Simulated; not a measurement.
# LaSe, a composed functional: a self-consistent calculation at fixed positions

Program: an electronic-structure code (development build), plane waves with its own PAW datasets. The cell matches entry 1539378 of the Crystallography Open Database, at 1.049 times its volume per atom.

## Input

Lengths are in Å, energies in eV and positions fractional. Keys for the starting density, mixing and convergence are left out.

```yaml
crystal:
  lattice:
    - [0.0, 3.070709, 3.070709]
    - [3.070709, 0.0, 3.070709]
    - [3.070709, 3.070709, 0.0]
  atoms:
    - { symbol: La, position: [0.0, 0.0, 0.0] }
    - { symbol: Se, position: [0.5, 0.5, 0.5] }
kpoints:
  mp_grid: { grid: [3, 3, 3], shift: [0, 0, 0] }
magnetization:
  spin_polarized: false
scf:
  occupations: { method: fermi_dirac, width: 0.0261 }
hamiltonian:
  pseudopotentials: { kind: paw }
  xc: { exchange: pbe, correlation: pbe, exx: { coeff: 0.092 } }
basis:
  ecutwfc: 420
```

## Result

The hybrid ran on the mesh above. Its free energy and density were then corrected to a 5×5×5 mesh, by adding the change that a PBE run showed between the two meshes.

- Free energy: -11724.9548 eV per cell, -5862.4774 eV per atom (its zero depends on the PAW datasets)
- Valence electrons: 27
- k-points at the start of the run: 4
- Spin: not polarised

Electrons near each atom are the smooth valence density's integral over a sphere (radii in Å: La 1.40, Se 1.40). The spheres may overlap, only waves up to 11 Å⁻¹ are summed, and the values aren't ionic charges.

| Atom | Electrons |
|---|---|
| La 1 | 8.14 |
| Se 2 | 15.15 |

Long-wave Fourier components of the smooth valence density, as its integral over the cell times exp(-iG·r), in electrons:

| h k l | d, Å | Re | Im |
|---|---|---|---|
| 0 0 1 | 3.546 | -6.94 | 0.00 |
| 0 1 0 | 3.546 | -6.94 | 0.00 |
| 1 0 0 | 3.546 | -6.94 | 0.00 |
| 1 1 1 | 3.546 | -6.94 | 0.00 |
| 0 1 1 | 3.071 | 15.2 | 0.00 |
| 1 0 1 | 3.071 | 15.2 | 0.00 |
| 1 1 0 | 3.071 | 15.2 | 0.00 |
| 0 1 -1 | 2.171 | 10.3 | 0.00 |
| 1 0 -1 | 2.171 | 10.3 | 0.00 |
| 1 1 2 | 2.171 | 10.3 | 0.00 |
| 1 2 1 | 2.171 | 10.3 | 0.00 |
| 1 -1 0 | 2.171 | 10.3 | 0.00 |
| 2 1 1 | 2.171 | 10.3 | 0.00 |
| 0 1 2 | 1.852 | -6.10 | 0.00 |

This state isn't known to be the ground state.
